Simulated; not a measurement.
# Er2Fe4, a composed functional +U: a self-consistent calculation at fixed positions

Program: an electronic-structure code (development build), plane waves with its own PAW datasets. The cell is a known structure type with other elements put in, then strained and with its atoms displaced. It was generated, and needn't be a real material.

## Input

Lengths are in Å, energies in eV and positions fractional. Keys for the starting density, mixing and convergence are left out.

```yaml
crystal:
  lattice:
    - [0.000963, 3.717012, 3.844924]
    - [3.840419, -0.015183, 3.86107]
    - [3.787889, 3.680628, 0.037348]
  atoms:
    - { symbol: Er, position: [0.050451, 0.972095, 0.98716] }
    - { symbol: Er, position: [0.235885, 0.288689, 0.254218] }
    - { symbol: Fe, position: [0.649837, 0.590932, 0.613329] }
    - { symbol: Fe, position: [0.116866, 0.660789, 0.598701] }
    - { symbol: Fe, position: [0.613203, 0.624344, 0.136233] }
    - { symbol: Fe, position: [0.626818, 0.126695, 0.632885] }
kpoints:
  mp_grid: { grid: [4, 4, 4], shift: [0.5, 0.5, 0.5] }
magnetization:
  spin_polarized: false
scf:
  occupations: { method: gaussian, width: 0.0853 }
hamiltonian:
  pseudopotentials: { kind: paw }
  xc:
    exchange: { pbe: { weight: 1.0, kappa: 0.506, mu: 0.2279 } }
    correlation: pbesol
  hubbard:
    projectors: all-electron-ortho-atomic
    sites:
      - { species: Er, l: f, u: 4.48, j: 0.93 }
      - { species: Fe, l: d, u: 4.22, j: 0.76 }
basis:
  ecutwfc: 420
```

## Result

- Free energy: -42102.6661 eV per cell, -7017.1110 eV per atom (its zero depends on the PAW datasets)
- Energy extrapolated to zero smearing: -42102.6439 eV per cell
- Valence electrons: 108
- k-points at the start of the run: 32
- Spin: not polarised

Electrons near each atom are the smooth valence density's integral over a sphere (radii in Å: Er 1.40, Fe 1.40). The spheres may overlap, only waves up to 11 Å⁻¹ are summed, and the values aren't ionic charges.

| Atom | Electrons |
|---|---|
| Er 1 | 20.09 |
| Er 2 | 20.10 |
| Fe 3 | 15.55 |
| Fe 4 | 15.55 |
| Fe 5 | 15.55 |
| Fe 6 | 15.52 |

Eigenvalues of the Hubbard occupation matrices (for one spin):

- Er 1 4f: 0.02 0.91 0.96 0.98 1.00 1.00 1.00
- Er 2 4f: 0.02 0.92 0.96 0.97 1.00 1.00 1.00
- Fe 3 3d: 0.38 0.46 0.85 0.88 0.91
- Fe 4 3d: 0.38 0.46 0.85 0.88 0.91
- Fe 5 3d: 0.39 0.47 0.82 0.89 0.91
- Fe 6 3d: 0.40 0.44 0.82 0.89 0.91

Long-wave Fourier components of the smooth valence density, as its integral over the cell times exp(-iG·r), in electrons:

| h k l | d, Å | Re | Im |
|---|---|---|---|
| 0 1 0 | 4.401 | -5.64 | 4.64 |
| 1 0 0 | 4.377 | 0.67 | -2.67 |
| 1 1 1 | 4.377 | -0.38 | -0.99 |
| 0 0 1 | 4.320 | -4.39 | 0.32 |
| 1 1 0 | 3.834 | 4.34 | 0.08 |
| 0 1 1 | 3.813 | 4.61 | 9.19 |
| 1 0 1 | 3.706 | -5.08 | -5.11 |
| 1 2 1 | 2.723 | 26.3 | -9.20 |
| 1 0 -1 | 2.685 | 25.7 | -6.05 |
| 1 -1 0 | 2.676 | 24.2 | -7.98 |
| 2 1 1 | 2.672 | 25.7 | -6.41 |
| 0 1 -1 | 2.657 | 25.5 | -5.37 |
| 1 1 2 | 2.639 | 26.4 | -3.59 |
| 2 2 1 | 2.313 | 19.9 | -28.1 |

This state isn't known to be the ground state.
